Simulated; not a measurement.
# CuO6TeBa2, PBE +U: a self-consistent calculation at fixed positions

Program: an electronic-structure code (development build), plane waves with its own PAW datasets. The cell is strained, with displaced atoms. It was generated, and needn't be a real material.

## Input

Lengths are in Å, energies in eV and positions fractional. Keys for the starting density, mixing and convergence are left out.

```yaml
crystal:
  lattice:
    - [-0.042447, 5.555714, 0.070206]
    - [5.686657, -0.042447, -0.001685]
    - [2.823408, 2.702365, -4.275827]
  atoms:
    - { symbol: Cu, position: [0.987498, 0.996699, 0.021402], spin: 1.0 }
    - { symbol: O, position: [0.23176, 0.277285, 0.003262] }
    - { symbol: O, position: [0.265806, 0.760402, 0.997466] }
    - { symbol: O, position: [0.781268, 0.759695, 0.966624] }
    - { symbol: O, position: [0.745579, 0.255339, 0.993525] }
    - { symbol: Te, position: [0.49465, 0.500175, 0.966355] }
    - { symbol: O, position: [0.28461, 0.262133, 0.443735] }
    - { symbol: O, position: [0.73217, 0.731952, 0.557809] }
    - { symbol: Ba, position: [0.744328, 0.2451, 0.516928] }
    - { symbol: Ba, position: [0.24231, 0.754226, 0.500157] }
kpoints:
  mp_grid: { grid: [4, 4, 4], shift: [0.5, 0.0, 0.0] }
magnetization:
  spin_polarized: true
scf:
  occupations: { method: fermi_dirac }
  lower_state_search: "off"
hamiltonian:
  pseudopotentials: { kind: paw }
  xc: pbe
  hubbard:
    projectors: all-electron-ortho-atomic
    sites:
      - { l: d, u_eff: 4.82, site: 0 }
      - { l: p, u_eff: 0.0, site: 1 }
      - { l: p, u_eff: 0.0, site: 2 }
      - { l: p, u_eff: 0.0, site: 3 }
      - { l: p, u_eff: 0.0, site: 4 }
      - { l: p, u_eff: 0.0, site: 6 }
      - { l: p, u_eff: 0.0, site: 7 }
    v: [{ species: [Cu, O], l: [d, p], v: 0.58, r_cut: 2.378 }]
basis:
  ecutwfc: 420
```

## Result

- Free energy: -28909.2637 eV per cell, -2890.9264 eV per atom (its zero depends on the PAW datasets)
- Energy extrapolated to zero smearing: -28909.2529 eV per cell
- Valence electrons: 91
- k-points at the start of the run: 32
- Spin: collinear
- Total spin moment of the cell: about -1.0 μB

Electrons near each atom are the smooth valence density's integral over a sphere (radii in Å: Cu 1.40, O 0.95, Te 1.40, Ba 1.40). The spheres may overlap, only waves up to 11 Å⁻¹ are summed, and the values aren't ionic charges. The spin moments are the program's own, from other spheres that don't overlap.

| Atom | Electrons | Spin moment, μB |
|---|---|---|
| Cu 1 | 18.66 | -0.59 |
| O 2 | 5.85 | -0.03 |
| O 3 | 5.70 | -0.06 |
| O 4 | 5.63 | -0.12 |
| O 5 | 5.71 | -0.06 |
| Te 6 | 15.44 | -0.01 |
| O 7 | 5.64 | -0.05 |
| O 8 | 5.84 | -0.03 |
| Ba 9 | 7.41 | 0.00 |
| Ba 10 | 7.42 | 0.00 |

Long-wave Fourier components of the smooth valence density, as its integral over the cell times exp(-iG·r), in electrons:

| h k l | d, Å | Re | Im |
|---|---|---|---|
| 0 1 1 | 4.747 | 0.57 | -4.30 |
| 0 1 0 | 4.745 | 3.40 | 0.40 |
| 1 0 0 | 4.723 | 3.76 | 0.96 |
| 1 0 1 | 4.616 | 1.71 | -3.52 |
| 0 0 1 | 4.309 | 27.4 | 2.20 |
| 1 -1 0 | 4.003 | 26.6 | 0.77 |
| 1 1 1 | 3.943 | 26.5 | 1.89 |
| 1 -1 -1 | 2.960 | 21.0 | 2.30 |
| 1 1 0 | 2.935 | 21.2 | 2.95 |
| 1 -1 1 | 2.906 | 20.6 | 2.75 |
| 1 1 2 | 2.884 | 20.3 | 0.90 |
| 0 2 1 | 2.843 | 20.3 | 2.29 |
| 2 0 1 | 2.777 | 19.7 | 2.19 |
| 1 0 -1 | 2.578 | 11.2 | 3.75 |

This state isn't known to be the ground state.
